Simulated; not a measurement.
# F2La2S2, r2SCAN: a self-consistent calculation at fixed positions

Program: an electronic-structure code (development build), plane waves with its own PAW datasets. The cell matches entry 1525874 of the Crystallography Open Database, at 0.982 times its volume per atom.

## Input

Lengths are in Å, energies in eV and positions fractional. Keys for the starting density, mixing and convergence are left out.

```yaml
crystal:
  lattice:
    - [4.01531067, 0.0, 0.0]
    - [0.0, 4.01531067, 0.0]
    - [0.0, 0.0, 6.92744956]
  atoms:
    - { symbol: F, position: [0.75, 0.25, 0.0] }
    - { symbol: F, position: [0.25, 0.75, 0.0] }
    - { symbol: La, position: [0.25, 0.25, 0.2305] }
    - { symbol: La, position: [0.75, 0.75, 0.7695] }
    - { symbol: S, position: [0.25, 0.25, 0.648] }
    - { symbol: S, position: [0.75, 0.75, 0.352] }
kpoints:
  mp_grid: { grid: [5, 5, 3], shift: [0.5, 0.5, 0.0] }
magnetization:
  spin_polarized: false
scf:
  occupations: { method: fermi_dirac }
  lower_state_search: "off"
hamiltonian:
  pseudopotentials: { kind: paw }
  xc: r2scan
basis:
  ecutwfc: 500
```

## Result

- Free energy: -15975.4212 eV per cell, -2662.5702 eV per atom (its zero depends on the PAW datasets)
- Energy extrapolated to zero smearing: -15975.4212 eV per cell
- Valence electrons: 48
- k-points at the start of the run: 12
- Spin: not polarised

Electrons near each atom are the smooth valence density's integral over a sphere (radii in Å: F 0.96, La 1.40, S 1.32). The spheres may overlap, only waves up to 11 Å⁻¹ are summed, and the values aren't ionic charges.

| Atom | Electrons |
|---|---|
| F 1 | 6.76 |
| F 2 | 6.76 |
| La 3 | 8.11 |
| La 4 | 8.11 |
| S 5 | 5.46 |
| S 6 | 5.46 |

Long-wave Fourier components of the smooth valence density, as its integral over the cell times exp(-iG·r), in electrons:

| h k l | d, Å | Re | Im |
|---|---|---|---|
| 0 0 1 | 6.927 | 9.21 | 0.00 |
| 0 1 1 | 3.474 | -4.40 | 0.00 |
| 0 1 -1 | 3.474 | 4.40 | 0.00 |
| 1 0 1 | 3.474 | -4.40 | 0.00 |
| 1 0 -1 | 3.474 | 4.40 | 0.00 |
| 0 0 2 | 3.464 | 0.19 | 0.00 |
| 1 1 0 | 2.839 | -1.47 | 0.00 |
| 1 -1 0 | 2.839 | 1.47 | 0.00 |
| 1 1 1 | 2.627 | 11.9 | 0.00 |
| 1 1 -1 | 2.627 | 11.9 | 0.00 |
| 1 -1 1 | 2.627 | -11.9 | 0.00 |
| 1 -1 -1 | 2.627 | -11.9 | 0.00 |
| 0 1 2 | 2.623 | -5.42 | 0.00 |
| 0 1 -2 | 2.623 | 5.42 | 0.00 |

This state isn't known to be the ground state.
